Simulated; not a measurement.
# Zr2Mo3, a composed functional: a self-consistent calculation at fixed positions

Program: an electronic-structure code (development build), plane waves with its own PAW datasets. The cell is a crystal's, with a point defect. It was generated, and needn't be a real material.

## Input

Lengths are in Å, energies in eV and positions fractional. Keys for the starting density, mixing and convergence are left out.

```yaml
crystal:
  lattice:
    - [-0.034292, 3.918071, 3.845713]
    - [3.814424, -0.008832, 3.820253]
    - [3.823713, 3.9019, -0.018121]
  atoms:
    - { symbol: Zr, position: [0.952725, 0.01223, 0.993577] }
    - { symbol: Zr, position: [0.264052, 0.304946, 0.213833] }
    - { symbol: Mo, position: [0.672461, 0.643126, 0.622502] }
    - { symbol: Mo, position: [0.183538, 0.558398, 0.680711] }
    - { symbol: Mo, position: [0.652986, 0.143751, 0.597607] }
kpoints:
  mp_grid: { grid: [4, 4, 4], shift: [0.5, 0.5, 0.5] }
magnetization:
  spin_polarized: false
scf:
  occupations: { method: fermi_dirac }
  lower_state_search: "off"
hamiltonian:
  pseudopotentials: { kind: paw }
  xc: { exchange: { slater: 0.83, b88: 0.17 }, correlation: pbe }
basis:
  ecutwfc: 420
```

## Result

- Free energy: -22595.2151 eV per cell, -4519.0430 eV per atom (its zero depends on the PAW datasets)
- Energy extrapolated to zero smearing: -22595.0944 eV per cell
- Valence electrons: 66
- k-points at the start of the run: 32
- Spin: not polarised

Electrons near each atom are the smooth valence density's integral over a sphere (radii in Å: Zr 1.40, Mo 1.40). The spheres may overlap, only waves up to 11 Å⁻¹ are summed, and the values aren't ionic charges.

| Atom | Electrons |
|---|---|
| Zr 1 | 9.91 |
| Zr 2 | 9.93 |
| Mo 3 | 12.57 |
| Mo 4 | 12.67 |
| Mo 5 | 12.65 |

Long-wave Fourier components of the smooth valence density, as its integral over the cell times exp(-iG·r), in electrons:

| h k l | d, Å | Re | Im |
|---|---|---|---|
| 1 0 0 | 4.491 | 0.60 | 2.40 |
| 0 0 1 | 4.466 | -10.2 | 15.0 |
| 0 1 0 | 4.451 | -4.37 | -4.80 |
| 1 1 1 | 4.438 | 1.94 | 2.97 |
| 1 0 1 | 3.914 | 3.33 | -10.2 |
| 1 1 0 | 3.842 | -1.10 | 14.7 |
| 0 1 1 | 3.836 | -0.69 | -8.79 |
| 1 -1 0 | 2.749 | 5.01 | 7.34 |
| 2 1 1 | 2.744 | 5.45 | 8.04 |
| 0 1 -1 | 2.739 | 14.5 | 2.47 |
| 1 1 2 | 2.731 | 15.9 | 0.41 |
| 1 0 -1 | 2.730 | 15.9 | -4.62 |
| 1 2 1 | 2.699 | 3.77 | 3.94 |
| 2 0 1 | 2.360 | 18.6 | 9.28 |

This state isn't known to be the ground state.
